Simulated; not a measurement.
# HfF6Rb2, PBEsol: a self-consistent calculation at fixed positions

Program: an electronic-structure code (development build), plane waves with its own PAW datasets. The cell is strained, with displaced atoms. It was generated, and needn't be a real material.

## Input

Lengths are in Å, energies in eV and positions fractional. Keys for the starting density, mixing and convergence are left out.

```yaml
crystal:
  lattice:
    - [6.21975, 0.005146, -0.014578]
    - [-3.105419, 5.410691, -0.004078]
    - [-0.011443, -0.010303, 4.918744]
  atoms:
    - { symbol: Hf, position: [0.991555, 0.994614, 0.019408] }
    - { symbol: F, position: [0.173746, 0.852879, 0.251819] }
    - { symbol: F, position: [0.15046, 0.337761, 0.218005] }
    - { symbol: F, position: [0.665837, 0.835868, 0.215628] }
    - { symbol: F, position: [0.834223, 0.171757, 0.782207] }
    - { symbol: F, position: [0.332696, 0.169454, 0.781007] }
    - { symbol: F, position: [0.854838, 0.677757, 0.765771] }
    - { symbol: Rb, position: [0.333277, 0.669656, 0.683596] }
    - { symbol: Rb, position: [0.655756, 0.303215, 0.286732] }
kpoints:
  mp_grid: { grid: [4, 4, 4], shift: [0.5, 0.0, 0.0] }
magnetization:
  spin_polarized: false
scf:
  occupations: { method: fermi_dirac }
  lower_state_search: "off"
hamiltonian:
  pseudopotentials: { kind: paw }
  xc: pbesol
basis:
  ecutwfc: 420
```

## Result

- Free energy: -26847.9075 eV per cell, -2983.1008 eV per atom (its zero depends on the PAW datasets)
- Energy extrapolated to zero smearing: -26847.9075 eV per cell
- Valence electrons: 86
- k-points at the start of the run: 32
- Spin: not polarised

Electrons near each atom are the smooth valence density's integral over a sphere (radii in Å: Hf 1.40, F 0.96, Rb 1.40). The spheres may overlap, only waves up to 11 Å⁻¹ are summed, and the values aren't ionic charges.

| Atom | Electrons |
|---|---|
| Hf 1 | 24.02 |
| F 2 | 6.68 |
| F 3 | 6.68 |
| F 4 | 6.71 |
| F 5 | 6.67 |
| F 6 | 6.66 |
| F 7 | 6.67 |
| Rb 8 | 7.45 |
| Rb 9 | 7.45 |

Long-wave Fourier components of the smooth valence density, as its integral over the cell times exp(-iG·r), in electrons:

| h k l | d, Å | Re | Im |
|---|---|---|---|
| 0 1 0 | 5.413 | 23.9 | -0.15 |
| 1 0 0 | 5.397 | 22.6 | 0.57 |
| 1 -1 0 | 5.389 | 20.3 | 0.76 |
| 0 0 1 | 4.919 | 23.1 | -2.90 |
| 0 1 -1 | 3.648 | 20.3 | 1.87 |
| 1 0 -1 | 3.647 | 22.5 | 4.00 |
| 1 -1 -1 | 3.637 | 19.6 | 2.93 |
| 0 1 1 | 3.633 | 22.2 | -5.08 |
| 1 -1 1 | 3.630 | 24.6 | -0.28 |
| 1 0 1 | 3.624 | 19.7 | 1.10 |
| 1 1 0 | 3.124 | 15.0 | 2.29 |
| 1 -2 0 | 3.119 | 15.1 | -3.37 |
| 2 -1 0 | 3.110 | 14.8 | 0.70 |
| 0 2 0 | 2.707 | -3.71 | 1.67 |

This state isn't known to be the ground state.
